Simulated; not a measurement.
# Au3Y3In3, r2SCAN: a self-consistent calculation at fixed positions

Program: an electronic-structure code (development build), plane waves with its own PAW datasets. The cell is a slab in vacuum. It was generated, and needn't be a real material.

## Input

Lengths are in Å, energies in eV and positions fractional. Keys for the starting density, mixing and convergence are left out.

```yaml
crystal:
  lattice:
    - [7.795356, 0.0, 0.0]
    - [-3.424283, 6.882673, 0.0]
    - [0.0, 0.0, 19.24308871]
  atoms:
    - { symbol: Au, position: [0.307786, 0.67783, 0.55018303] }
    - { symbol: Au, position: [0.644412, 0.359071, 0.55791081] }
    - { symbol: "Y", position: [0.402737, 0.415205, 0.45381044] }
    - { symbol: "Y", position: [0.991241, 0.592888, 0.44171703] }
    - { symbol: "Y", position: [0.575722, 0.009649, 0.44786952] }
    - { symbol: Au, position: [0.993485, 0.007798, 0.45139567] }
    - { symbol: In, position: [0.743449, 0.793442, 0.55484944] }
    - { symbol: In, position: [0.978741, 0.255438, 0.54897649] }
    - { symbol: In, position: [0.228017, 0.034755, 0.55828297] }
kpoints:
  mp_grid: { grid: [3, 3, 1], shift: [0.0, 0.0, 0.0] }
magnetization:
  spin_polarized: false
scf:
  occupations: { method: fermi_dirac, width: 0.0117 }
  lower_state_search: "off"
hamiltonian:
  pseudopotentials: { kind: paw }
  xc: r2scan
efield:
  axis: 3
  dipole_correction: true
  amplitude: 0.124
basis:
  ecutwfc: 500
```

## Result

- Free energy: -67902.7771 eV per cell, -7544.7530 eV per atom (its zero depends on the PAW datasets)
- Energy extrapolated to zero smearing: -67902.7723 eV per cell
- Valence electrons: 129
- k-points at the start of the run: 5
- Spin: not polarised

Electrons near each atom are the smooth valence density's integral over a sphere (radii in Å: Au 1.40, Y 1.40, In 1.40). The spheres may overlap, only waves up to 11 Å⁻¹ are summed, and the values aren't ionic charges.

| Atom | Electrons |
|---|---|
| Au 1 | 17.77 |
| Au 2 | 17.76 |
| Y 3 | 8.67 |
| Y 4 | 8.63 |
| Y 5 | 8.64 |
| Au 6 | 17.90 |
| In 7 | 11.37 |
| In 8 | 11.41 |
| In 9 | 11.38 |

Long-wave Fourier components of the smooth valence density, as its integral over the cell times exp(-iG·r), in electrons:

| h k l | d, Å | Re | Im |
|---|---|---|---|
| 0 0 1 | 19.243 | -120 | 9.29 |
| 0 0 2 | 9.621 | 95.1 | -17.1 |
| 1 0 0 | 6.979 | 6.47 | -0.78 |
| 0 1 0 | 6.883 | 6.27 | -1.79 |
| 1 -1 0 | 6.580 | 8.00 | 0.37 |
| 1 0 1 | 6.561 | -6.03 | -4.64 |
| 1 0 -1 | 6.561 | -6.31 | 6.47 |
| 0 1 1 | 6.481 | -5.38 | -2.82 |
| 0 1 -1 | 6.481 | -6.53 | 6.14 |
| 0 0 3 | 6.414 | -60.9 | 22.0 |
| 1 -1 1 | 6.226 | -6.44 | -3.91 |
| 1 -1 -1 | 6.226 | -8.90 | 2.20 |
| 1 0 2 | 5.649 | 4.97 | 8.82 |
| 1 0 -2 | 5.649 | 5.59 | -11.4 |

This state isn't known to be the ground state.
